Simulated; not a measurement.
# Mg2O6Na5Si4, r2SCAN: a self-consistent calculation at fixed positions

Program: an electronic-structure code (development build), plane waves with its own PAW datasets. The system is an isolated atom, molecule or cluster in a periodic box.

## Input

Lengths are in Å, energies in eV and positions fractional. Keys for the starting density, mixing and convergence are left out.

```yaml
crystal:
  lattice:
    - [14.176966, 0.0, 0.0]
    - [0.0, 14.176966, 0.0]
    - [0.0, 0.0, 14.176966]
  atoms:
    - { symbol: Mg, position: [0.502417, 0.362753264, 0.326771165] }
    - { symbol: O, position: [0.473333049, 0.353265567, 0.455111771] }
    - { symbol: Na, position: [0.620518182, 0.310301436, 0.498392423] }
    - { symbol: Mg, position: [0.502602124, 0.362753264, 0.680863056] }
    - { symbol: Si, position: [0.383356336, 0.316090038, 0.505803566] }
    - { symbol: O, position: [0.368751301, 0.579035839, 0.480971102] }
    - { symbol: O, position: [0.633713517, 0.53685435, 0.437261999] }
    - { symbol: O, position: [0.473333049, 0.722436657, 0.455111771] }
    - { symbol: O, position: [0.529944113, 0.488880567, 0.300727706] }
    - { symbol: Na, position: [0.5, 0.5, 0.5] }
    - { symbol: Na, position: [0.620518182, 0.679472525, 0.498392423] }
    - { symbol: Na, position: [0.384308261, 0.552625339, 0.321346477] }
    - { symbol: Si, position: [0.619381134, 0.546836736, 0.32875762] }
    - { symbol: O, position: [0.530129237, 0.488880567, 0.654819598] }
    - { symbol: Na, position: [0.384493385, 0.552625339, 0.675438368] }
    - { symbol: Si, position: [0.383356336, 0.685261128, 0.505803566] }
    - { symbol: Si, position: [0.619566258, 0.546836736, 0.682849512] }
kpoints:
  mp_grid: { grid: [1, 1, 1], shift: [0.0, 0.0, 0.0] }
magnetization:
  spin_polarized: false
scf:
  occupations: { method: fermi_dirac }
  lower_state_search: "off"
hamiltonian:
  pseudopotentials: { kind: paw }
  xc: r2scan
basis:
  ecutwfc: 500
```

## Result

- Free energy: -17261.5261 eV per cell, -1015.3839 eV per atom (its zero depends on the PAW datasets)
- Energy extrapolated to zero smearing: -17261.3436 eV per cell
- Valence electrons: 117
- k-points at the start of the run: 1
- Spin: not polarised

Electrons near each atom are the smooth valence density's integral over a sphere (radii in Å: Mg 1.40, O 0.95, Na 1.40, Si 1.40). The spheres may overlap, only waves up to 11 Å⁻¹ are summed, and the values aren't ionic charges.

| Atom | Electrons |
|---|---|
| Mg 1 | 9.54 |
| O 2 | 5.94 |
| Na 3 | 8.22 |
| Mg 4 | 9.16 |
| Si 5 | 4.15 |
| O 6 | 5.84 |
| O 7 | 5.85 |
| O 8 | 5.79 |
| O 9 | 5.92 |
| Na 10 | 8.67 |
| Na 11 | 8.32 |
| Na 12 | 8.26 |
| Si 13 | 5.68 |
| O 14 | 5.93 |
| Na 15 | 8.20 |
| Si 16 | 5.72 |
| Si 17 | 4.12 |

Long-wave Fourier components of the smooth valence density, as its integral over the cell times exp(-iG·r), in electrons:

| h k l | d, Å | Re | Im |
|---|---|---|---|
| 0 0 1 | 14.177 | -81.9 | -6.87 |
| 0 1 0 | 14.177 | -82.6 | -2.45 |
| 1 0 0 | 14.177 | -96.8 | 1.18 |
| 0 1 1 | 10.025 | 55.5 | 2.88 |
| 0 1 -1 | 10.025 | 52.7 | -6.64 |
| 1 0 1 | 10.025 | 67.9 | 3.19 |
| 1 0 -1 | 10.025 | 65.7 | -8.42 |
| 1 1 0 | 10.025 | 72.5 | 6.40 |
| 1 -1 0 | 10.025 | 64.4 | -4.87 |
| 1 1 1 | 8.185 | -49.3 | -3.31 |
| 1 1 -1 | 8.185 | -44.8 | 3.77 |
| 1 -1 1 | 8.185 | -41.7 | -3.17 |
| 1 -1 -1 | 8.185 | -41.5 | 4.79 |
| 0 0 2 | 7.088 | 19.1 | 10.1 |

This state isn't known to be the ground state.
